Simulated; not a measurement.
# AgZr3, a composed functional: a self-consistent calculation at fixed positions

Program: an electronic-structure code (development build), plane waves with its own PAW datasets. The cell matches entry 1509571 of the Crystallography Open Database, at 1.020 times its volume per atom.

## Input

Lengths are in Å, energies in eV and positions fractional. Keys for the starting density, mixing and convergence are left out.

```yaml
crystal:
  lattice:
    - [4.596795, 0.0, 0.0]
    - [0.0, 4.596795, 0.0]
    - [0.0, 0.0, 4.012883]
  atoms:
    - { symbol: Ag, position: [0.0, 0.0, 0.0] }
    - { symbol: Zr, position: [0.5, 0.5, 0.0] }
    - { symbol: Zr, position: [0.0, 0.5, 0.5] }
    - { symbol: Zr, position: [0.5, 0.0, 0.5] }
kpoints:
  mp_grid: { grid: [4, 4, 5], shift: [0.0, 0.0, 0.0] }
magnetization:
  spin_polarized: false
scf:
  occupations: { method: fermi_dirac, width: 0.0266 }
  lower_state_search: "off"
hamiltonian:
  pseudopotentials: { kind: paw }
  xc: { exchange: { rpbe: 0.53, pbe: 0.47 }, correlation: lyp }
basis:
  ecutwfc: 420
```

## Result

- Free energy: -20148.9211 eV per cell, -5037.2303 eV per atom (its zero depends on the PAW datasets)
- Energy extrapolated to zero smearing: -20148.9132 eV per cell
- Valence electrons: 55
- k-points at the start of the run: 18
- Spin: not polarised

Electrons near each atom are the smooth valence density's integral over a sphere (radii in Å: Ag 1.40, Zr 1.40). The spheres may overlap, only waves up to 11 Å⁻¹ are summed, and the values aren't ionic charges.

| Atom | Electrons |
|---|---|
| Ag 1 | 18.24 |
| Zr 2 | 10.20 |
| Zr 3 | 10.11 |
| Zr 4 | 10.11 |

Long-wave Fourier components of the smooth valence density, as its integral over the cell times exp(-iG·r), in electrons:

| h k l | d, Å | Re | Im |
|---|---|---|---|
| 0 1 0 | 4.597 | 7.11 | 0.00 |
| 1 0 0 | 4.597 | 7.11 | 0.00 |
| 0 0 1 | 4.013 | 7.12 | 0.00 |
| 1 1 0 | 3.250 | 6.94 | 0.00 |
| 1 -1 0 | 3.250 | 6.94 | 0.00 |
| 0 1 1 | 3.023 | 6.78 | 0.00 |
| 0 1 -1 | 3.023 | 6.78 | 0.00 |
| 1 0 1 | 3.023 | 6.78 | 0.00 |
| 1 0 -1 | 3.023 | 6.78 | 0.00 |
| 1 1 1 | 2.526 | 25.0 | 0.00 |
| 1 1 -1 | 2.526 | 25.0 | 0.00 |
| 1 -1 1 | 2.526 | 25.0 | 0.00 |
| 1 -1 -1 | 2.526 | 25.0 | 0.00 |
| 0 2 0 | 2.298 | 22.1 | 0.00 |

This state isn't known to be the ground state.
